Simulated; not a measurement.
# Pr2O6Co2, PBE: a self-consistent calculation at fixed positions

Program: an electronic-structure code (development build), plane waves with its own PAW datasets. The cell is strained, with displaced atoms. It was generated, and needn't be a real material.

## Input

Lengths are in Å, energies in eV and positions fractional. Keys for the starting density, mixing and convergence are left out.

```yaml
crystal:
  lattice:
    - [3.854874, 0.128906, -3.870694]
    - [0.03513, 3.82007, -0.093776]
    - [3.698225, -0.058647, 3.714045]
  atoms:
    - { symbol: Pr, position: [0.995824, 0.97269, 0.999581] }
    - { symbol: Pr, position: [0.491973, 0.003464, 0.509708] }
    - { symbol: O, position: [0.274722, 0.440029, 0.273733] }
    - { symbol: O, position: [0.744339, 0.536869, 0.75101] }
    - { symbol: O, position: [0.257784, 0.51092, 0.721141] }
    - { symbol: O, position: [0.750767, 0.480546, 0.254292] }
    - { symbol: O, position: [0.978667, 0.987662, 0.468394] }
    - { symbol: O, position: [0.527437, 0.988989, 0.95651] }
    - { symbol: Co, position: [0.016343, 0.495135, 0.469649] }
    - { symbol: Co, position: [0.538544, 0.511429, 0.976791] }
kpoints:
  mp_grid: { grid: [4, 5, 4], shift: [0.5, 0.0, 0.0] }
magnetization:
  spin_polarized: false
scf:
  occupations: { method: fermi_dirac }
  lower_state_search: "off"
hamiltonian:
  pseudopotentials: { kind: paw }
  xc: pbe
basis:
  ecutwfc: 420
```

## Result

- Free energy: -27529.9926 eV per cell, -2752.9993 eV per atom (its zero depends on the PAW datasets)
- Energy extrapolated to zero smearing: -27529.5374 eV per cell
- Valence electrons: 96
- k-points at the start of the run: 40
- Spin: not polarised

Electrons near each atom are the smooth valence density's integral over a sphere (radii in Å: Pr 1.40, O 0.95, Co 1.39). The spheres may overlap, only waves up to 11 Å⁻¹ are summed, and the values aren't ionic charges.

| Atom | Electrons |
|---|---|
| Pr 1 | 10.34 |
| Pr 2 | 10.39 |
| O 3 | 5.72 |
| O 4 | 5.82 |
| O 5 | 5.69 |
| O 6 | 5.71 |
| O 7 | 5.69 |
| O 8 | 5.72 |
| Co 9 | 18.31 |
| Co 10 | 18.42 |

Long-wave Fourier components of the smooth valence density, as its integral over the cell times exp(-iG·r), in electrons:

| h k l | d, Å | Re | Im |
|---|---|---|---|
| 1 0 0 | 5.458 | -0.92 | 3.62 |
| 0 0 1 | 5.240 | -1.92 | 0.31 |
| 0 1 0 | 3.816 | -22.4 | 1.44 |
| 1 0 -1 | 3.787 | -20.7 | 13.9 |
| 1 0 1 | 3.774 | -22.3 | -0.05 |
| 1 1 0 | 3.200 | -1.64 | -0.52 |
| 0 1 -1 | 3.118 | 5.18 | 1.52 |
| 1 -1 0 | 3.060 | 2.88 | -0.77 |
| 0 1 1 | 3.053 | -2.48 | 3.61 |
| 1 1 -1 | 2.756 | 23.9 | -6.87 |
| 2 0 0 | 2.729 | 23.2 | -6.08 |
| 1 1 1 | 2.706 | 24.8 | -3.36 |
| 1 -1 1 | 2.661 | 23.6 | -3.16 |
| 1 -1 -1 | 2.625 | 23.8 | -5.41 |

This state isn't known to be the ground state.
